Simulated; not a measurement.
# PSrLi2S4Se, PBE: a self-consistent calculation at fixed positions

Program: an electronic-structure code (development build), plane waves with its own PAW datasets. The cell is a crystal's, with a point defect. It was generated, and needn't be a real material.

## Input

Lengths are in Å, energies in eV and positions fractional. Keys for the starting density, mixing and convergence are left out.

```yaml
crystal:
  lattice:
    - [-3.316846, 3.270678, 3.875661]
    - [3.360539, -3.485176, 4.092798]
    - [3.365303, 3.533633, -4.056052]
  atoms:
    - { symbol: P, position: [0.028601, 0.992437, 0.0078] }
    - { symbol: Sr, position: [0.472859, 0.485262, 0.975538] }
    - { symbol: Li, position: [0.228326, 0.740926, 0.473467] }
    - { symbol: Li, position: [0.761457, 0.247868, 0.494939] }
    - { symbol: S, position: [0.003312, 0.972141, 0.364642] }
    - { symbol: S, position: [0.985259, 0.390512, 0.015332] }
    - { symbol: S, position: [0.578452, 0.576865, 0.52908] }
    - { symbol: S, position: [0.373998, 0.971948, 0.985852] }
    - { symbol: Se, position: [0.995073, 0.896213, 0.618361] }
kpoints:
  mp_grid: { grid: [4, 4, 4], shift: [0.5, 0.5, 0.5] }
magnetization:
  spin_polarized: false
scf:
  occupations: { method: fermi_dirac }
  lower_state_search: "off"
hamiltonian:
  pseudopotentials: { kind: paw }
  xc: pbe
basis:
  ecutwfc: 420
```

## Result

- Free energy: -13787.8607 eV per cell, -1531.9845 eV per atom (its zero depends on the PAW datasets)
- Energy extrapolated to zero smearing: -13787.8008 eV per cell
- Valence electrons: 61
- k-points at the start of the run: 32
- Spin: not polarised

Electrons near each atom are the smooth valence density's integral over a sphere (radii in Å: P 1.39, Sr 1.40, Li 1.40, S 1.32, Se 1.40). The spheres may overlap, only waves up to 11 Å⁻¹ are summed, and the values aren't ionic charges.

| Atom | Electrons |
|---|---|
| P 1 | 4.69 |
| Sr 2 | 7.99 |
| Li 3 | 3.40 |
| Li 4 | 2.66 |
| S 5 | 5.95 |
| S 6 | 5.27 |
| S 7 | 5.25 |
| S 8 | 5.49 |
| Se 9 | 16.04 |

Long-wave Fourier components of the smooth valence density, as its integral over the cell times exp(-iG·r), in electrons:

| h k l | d, Å | Re | Im |
|---|---|---|---|
| 0 1 -1 | 5.311 | -4.21 | -14.4 |
| 0 1 0 | 5.166 | 8.21 | 8.68 |
| 1 0 -1 | 5.108 | -11.1 | -10.1 |
| 1 0 0 | 5.037 | 12.3 | -2.07 |
| 0 0 1 | 4.816 | -2.86 | 6.99 |
| 1 -1 0 | 4.745 | 17.7 | -8.90 |
| 1 1 -1 | 3.980 | -7.99 | -12.6 |
| 1 -1 1 | 3.398 | -2.02 | 11.2 |
| 1 -1 -1 | 3.362 | -10.5 | -0.41 |
| 0 2 -1 | 3.120 | 14.1 | -2.55 |
| 1 1 -2 | 3.114 | 2.91 | -0.32 |
| 1 1 0 | 3.024 | 19.2 | 2.28 |
| 2 0 -1 | 2.983 | 1.42 | -0.23 |
| 0 1 -2 | 2.891 | -9.59 | 5.98 |

This state isn't known to be the ground state.
